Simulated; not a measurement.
# Ce2Ni4, PBE: a self-consistent calculation at fixed positions

Program: an electronic-structure code (development build), plane waves with its own PAW datasets. The cell matches entry 1524647 of the Crystallography Open Database, at 0.974 times its volume per atom.

## Input

Lengths are in Å, energies in eV and positions fractional. Keys for the starting density, mixing and convergence are left out.

```yaml
crystal:
  lattice:
    - [0.0, 3.58137817, 3.58137817]
    - [3.58137817, 0.0, 3.58137817]
    - [3.58137817, 3.58137817, 0.0]
  atoms:
    - { symbol: Ce, position: [0.0, 0.0, 0.0] }
    - { symbol: Ce, position: [0.25, 0.25, 0.25] }
    - { symbol: Ni, position: [0.625, 0.625, 0.625] }
    - { symbol: Ni, position: [0.125, 0.625, 0.625] }
    - { symbol: Ni, position: [0.625, 0.625, 0.125] }
    - { symbol: Ni, position: [0.625, 0.125, 0.625] }
kpoints:
  mp_grid: { grid: [4, 4, 4], shift: [0.0, 0.0, 0.0] }
magnetization:
  spin_polarized: true
scf:
  occupations: { method: fermi_dirac }
hamiltonian:
  pseudopotentials: { kind: paw }
  xc: pbe
basis:
  ecutwfc: 420
```

## Result

- Free energy: -36512.4743 eV per cell, -6085.4124 eV per atom (its zero depends on the PAW datasets)
- Energy extrapolated to zero smearing: -36512.2895 eV per cell
- Valence electrons: 96
- k-points at the start of the run: 8
- Spin: collinear, with every site's spin moment under 0.01 μB

Electrons near each atom are the smooth valence density's integral over a sphere (radii in Å: Ce 1.40, Ni 1.38). The spheres may overlap, only waves up to 11 Å⁻¹ are summed, and the values aren't ionic charges.

| Atom | Electrons |
|---|---|
| Ce 1 | 9.58 |
| Ce 2 | 9.58 |
| Ni 3 | 17.84 |
| Ni 4 | 17.84 |
| Ni 5 | 17.84 |
| Ni 6 | 17.84 |

Long-wave Fourier components of the smooth valence density, as its integral over the cell times exp(-iG·r), in electrons:

| h k l | d, Å | Re | Im |
|---|---|---|---|
| 0 0 1 | 4.135 | -14.8 | 14.8 |
| 0 1 0 | 4.135 | -14.8 | 14.8 |
| 1 0 0 | 4.135 | -14.8 | 14.8 |
| 1 1 1 | 4.135 | -14.8 | -14.8 |
| 0 1 -1 | 2.532 | 6.39 | 0.00 |
| 1 0 -1 | 2.532 | 6.39 | 0.00 |
| 1 1 2 | 2.532 | 6.39 | 0.00 |
| 1 2 1 | 2.532 | 6.39 | 0.00 |
| 1 -1 0 | 2.532 | 6.39 | 0.00 |
| 2 1 1 | 2.532 | 6.39 | 0.00 |
| 0 1 2 | 2.160 | 17.7 | 17.7 |
| 0 2 1 | 2.160 | 17.7 | 17.7 |
| 1 0 2 | 2.160 | 17.7 | 17.7 |
| 1 1 -1 | 2.160 | 17.7 | -17.7 |

This state isn't known to be the ground state. An open f shell has many self-consistent states, and a run often ends in a higher one.
